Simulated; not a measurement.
# NDy2, HSE06: a self-consistent calculation at fixed positions

Program: an electronic-structure code (development build), plane waves with its own PAW datasets. The cell is a known structure type with other elements put in, at an estimated volume. It was generated, and needn't be a real material.

## Input

Lengths are in Å, energies in eV and positions fractional. Keys for the starting density, mixing and convergence are left out.

```yaml
crystal:
  lattice:
    - [0.0, 2.93185982, 2.93185982]
    - [2.93185982, 0.0, 2.93185982]
    - [2.93185982, 2.93185982, 0.0]
  atoms:
    - { symbol: "N", position: [0.0, 0.0, 0.0] }
    - { symbol: Dy, position: [0.25, 0.25, 0.25], spin: 5.0 }
    - { symbol: Dy, position: [0.75, 0.75, 0.75], spin: 5.0 }
kpoints:
  mp_grid: { grid: [3, 3, 3], shift: [0, 0, 0] }
magnetization:
  spin_polarized: true
scf:
  occupations: { method: fermi_dirac }
hamiltonian:
  pseudopotentials: { kind: paw }
  xc: hse06
basis:
  ecutwfc: 420
```

## Result

The hybrid ran on the mesh above. Its free energy and density were then corrected to a 5×5×5 mesh, by adding the change that a PBE run showed between the two meshes.

- Free energy: -21597.1860 eV per cell, -7199.0620 eV per atom (its zero depends on the PAW datasets)
- Valence electrons: 45
- Spin: collinear
- Total spin moment of the cell: about 11.2 μB

Electrons near each atom are the smooth valence density's integral over a sphere (radii in Å: N 1.02, Dy 1.40). The spheres may overlap, only waves up to 11 Å⁻¹ are summed, and the values aren't ionic charges. The spin moments are the program's own, from other spheres that don't overlap.

| Atom | Electrons | Spin moment, μB |
|---|---|---|
| N 1 | 4.79 | -0.13 |
| Dy 2 | 18.05 | 5.17 |
| Dy 3 | 18.05 | 5.17 |

Long-wave Fourier components of the smooth valence density, as its integral over the cell times exp(-iG·r), in electrons:

| h k l | d, Å | Re | Im |
|---|---|---|---|
| 0 0 1 | 3.385 | 3.68 | 0.00 |
| 0 1 0 | 3.385 | 3.68 | 0.00 |
| 1 0 0 | 3.385 | 3.68 | 0.00 |
| 1 1 1 | 3.385 | 3.68 | 0.00 |
| 0 1 1 | 2.932 | -21.1 | 0.00 |
| 1 0 1 | 2.932 | -21.1 | 0.00 |
| 1 1 0 | 2.932 | -21.1 | 0.00 |
| 0 1 -1 | 2.073 | 19.9 | 0.00 |
| 1 0 -1 | 2.073 | 19.9 | 0.00 |
| 1 1 2 | 2.073 | 19.9 | 0.00 |
| 1 2 1 | 2.073 | 19.9 | 0.00 |
| 1 -1 0 | 2.073 | 19.9 | 0.00 |
| 2 1 1 | 2.073 | 19.9 | 0.00 |
| 0 1 2 | 1.768 | 1.47 | -0.01 |

This state isn't known to be the ground state. A hybrid can settle in a wrong state on a partly filled d or f shell, so these values are doubtful.
